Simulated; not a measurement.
# Ca2Ti2Si2O10, PBE: a self-consistent calculation at fixed positions

Program: an electronic-structure code (development build), plane waves with its own PAW datasets. The cell is a slab in vacuum. It was generated, and needn't be a real material.

## Input

Lengths are in Å, energies in eV and positions fractional. Keys for the starting density, mixing and convergence are left out.

```yaml
crystal:
  lattice:
    - [5.619721, 0.0, 0.0]
    - [-2.438427, 6.969755, 0.0]
    - [0.0, 0.0, 12.105188]
  atoms:
    - { symbol: Ca, position: [0.956512, 0.151461, 0.120286] }
    - { symbol: Ca, position: [0.723741, 0.60112, 0.186484] }
    - { symbol: Ti, position: [0.341102, 0.879593, 0.153382], spin: 1.0 }
    - { symbol: Ti, position: [0.642214, 0.220124, 0.3465], spin: -1.0 }
    - { symbol: Si, position: [0.231917, 0.490451, 0.318316] }
    - { symbol: Si, position: [0.044752, 0.948013, 0.373363] }
    - { symbol: O, position: [0.092709, 0.689991, 0.082441] }
    - { symbol: O, position: [0.589026, 0.071992, 0.222869] }
    - { symbol: O, position: [0.411755, 0.362149, 0.287015] }
    - { symbol: O, position: [0.382565, 0.691812, 0.26568] }
    - { symbol: O, position: [0.269483, 0.395183, 0.018004] }
    - { symbol: O, position: [0.300984, 0.055521, 0.036846] }
    - { symbol: O, position: [0.625975, 0.828631, 0.062244] }
    - { symbol: O, position: [0.94701, 0.399538, 0.272814] }
    - { symbol: O, position: [0.050839, 0.921323, 0.240631] }
    - { symbol: O, position: [0.735686, 0.357144, 0.034451] }
kpoints:
  mp_grid: { grid: [4, 3, 1], shift: [0.5, 0.5, 0.0] }
magnetization:
  spin_polarized: true
scf:
  occupations: { method: fermi_dirac }
hamiltonian:
  pseudopotentials: { kind: paw }
  xc: pbe
basis:
  ecutwfc: 420
```

## Result

- Free energy: -15576.3561 eV per cell, -973.5223 eV per atom (its zero depends on the PAW datasets)
- Energy extrapolated to zero smearing: -15576.1857 eV per cell
- Valence electrons: 112
- k-points at the start of the run: 6
- Spin: collinear
- Total spin moment of the cell: about 3.8 μB

Electrons near each atom are the smooth valence density's integral over a sphere (radii in Å: Ca 1.40, Ti 1.40, Si 1.40, O 0.95). The spheres may overlap, only waves up to 11 Å⁻¹ are summed, and the values aren't ionic charges. The spin moments are the program's own, from other spheres that don't overlap.

| Atom | Electrons | Spin moment, μB |
|---|---|---|
| Ca 1 | 8.48 | 0.00 |
| Ca 2 | 8.52 | 0.00 |
| Ti 3 | 12.13 | -0.08 |
| Ti 4 | 11.24 | -0.50 |
| Si 5 | 6.32 | 0.04 |
| Si 6 | 3.83 | -0.04 |
| O 7 | 5.52 | 0.44 |
| O 8 | 5.76 | 0.07 |
| O 9 | 5.79 | 0.05 |
| O 10 | 5.86 | 0.04 |
| O 11 | 5.15 | 1.48 |
| O 12 | 5.39 | 0.72 |
| O 13 | 5.44 | 0.49 |
| O 14 | 5.83 | 0.06 |
| O 15 | 5.81 | -0.04 |
| O 16 | 5.22 | 1.31 |

Long-wave Fourier components of the smooth valence density, as the integral over the cell of the density times exp(-iG·r), in electrons:

| h k l | d, Å | Re | Im |
|---|---|---|---|
| 0 0 1 | 12.105 | 33.5 | -77.5 |
| 0 1 0 | 6.970 | 5.34 | -5.67 |
| 0 0 2 | 6.053 | -18.7 | -21.4 |
| 0 1 1 | 6.040 | 2.84 | 2.38 |
| 0 1 -1 | 6.040 | 5.43 | 10.5 |
| 1 0 0 | 5.304 | -7.71 | -1.97 |
| 1 -1 0 | 5.112 | -14.4 | -5.44 |
| 1 0 1 | 4.859 | 2.51 | 0.39 |
| 1 0 -1 | 4.859 | 0.24 | -11.7 |
| 1 -1 1 | 4.710 | -4.86 | 12.5 |
| 1 -1 -1 | 4.710 | 2.69 | -11.4 |
| 0 1 2 | 4.570 | 17.5 | -12.9 |
| 0 1 -2 | 4.570 | -15.5 | 6.21 |
| 0 0 3 | 4.035 | 10.5 | -2.34 |

This state isn't known to be the ground state.
